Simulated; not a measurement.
# N4Cs4, a composed functional: a self-consistent calculation at fixed positions

Program: an electronic-structure code (development build), plane waves with its own PAW datasets. The cell is strained, with displaced atoms. It was generated, and needn't be a real material.

## Input

Lengths are in Å, energies in eV and positions fractional. Keys for the starting density, mixing and convergence are left out.

```yaml
crystal:
  lattice:
    - [4.1679, 0.001104, -4.249244]
    - [-0.004445, 8.388983, -0.006653]
    - [4.191097, -0.005549, 4.272442]
  atoms:
    - { symbol: "N", position: [0.008442, 0.247074, 0.461446] }
    - { symbol: "N", position: [0.94423, 0.766397, 0.478712] }
    - { symbol: "N", position: [0.466139, 0.268003, 0.037772] }
    - { symbol: "N", position: [0.460431, 0.768791, 0.98617] }
    - { symbol: Cs, position: [0.975425, 0.984984, 0.991211] }
    - { symbol: Cs, position: [0.95231, 0.503534, 0.970268] }
    - { symbol: Cs, position: [0.542809, 0.980712, 0.539461] }
    - { symbol: Cs, position: [0.536364, 0.486534, 0.510539] }
kpoints:
  mp_grid: { grid: [3, 2, 3], shift: [0.5, 0.5, 0.5] }
magnetization:
  spin_polarized: false
scf:
  occupations: { method: fermi_dirac, width: 0.1427 }
  lower_state_search: "off"
hamiltonian:
  pseudopotentials: { kind: paw }
  xc: { exchange: { slater: 0.31, pbe: 0.69 }, correlation: pbesol }
basis:
  ecutwfc: 420
```

## Result

- Free energy: -23944.5594 eV per cell, -2993.0699 eV per atom (its zero depends on the PAW datasets)
- Energy extrapolated to zero smearing: -23943.7807 eV per cell
- Valence electrons: 56
- k-points at the start of the run: 9
- Spin: not polarised

Electrons near each atom are the smooth valence density's integral over a sphere (radii in Å: N 1.02, Cs 1.40). The spheres may overlap, only waves up to 11 Å⁻¹ are summed, and the values aren't ionic charges.

| Atom | Electrons |
|---|---|
| N 1 | 4.19 |
| N 2 | 4.22 |
| N 3 | 4.19 |
| N 4 | 4.20 |
| Cs 5 | 6.66 |
| Cs 6 | 6.66 |
| Cs 7 | 6.67 |
| Cs 8 | 6.66 |

Long-wave Fourier components of the smooth valence density, as its integral over the cell times exp(-iG·r), in electrons:

| h k l | d, Å | Re | Im |
|---|---|---|---|
| 0 1 0 | 8.389 | 0.59 | 1.15 |
| 0 0 1 | 5.984 | 0.11 | 1.13 |
| 1 0 0 | 5.951 | -0.01 | 5.32 |
| 0 1 -1 | 4.876 | 1.86 | 0.16 |
| 0 1 1 | 4.867 | -2.38 | 0.85 |
| 1 1 0 | 4.854 | -1.09 | -0.24 |
| 1 -1 0 | 4.853 | 2.56 | -0.68 |
| 1 0 -1 | 4.261 | 3.75 | -2.04 |
| 0 2 0 | 4.194 | 2.95 | 5.31 |
| 1 0 1 | 4.179 | 2.12 | -4.53 |
| 1 1 -1 | 3.801 | 0.33 | 0.87 |
| 1 -1 -1 | 3.796 | -1.32 | 0.36 |
| 1 -1 1 | 3.743 | -2.89 | -3.48 |
| 1 1 1 | 3.739 | 2.08 | -1.18 |

This state isn't known to be the ground state.
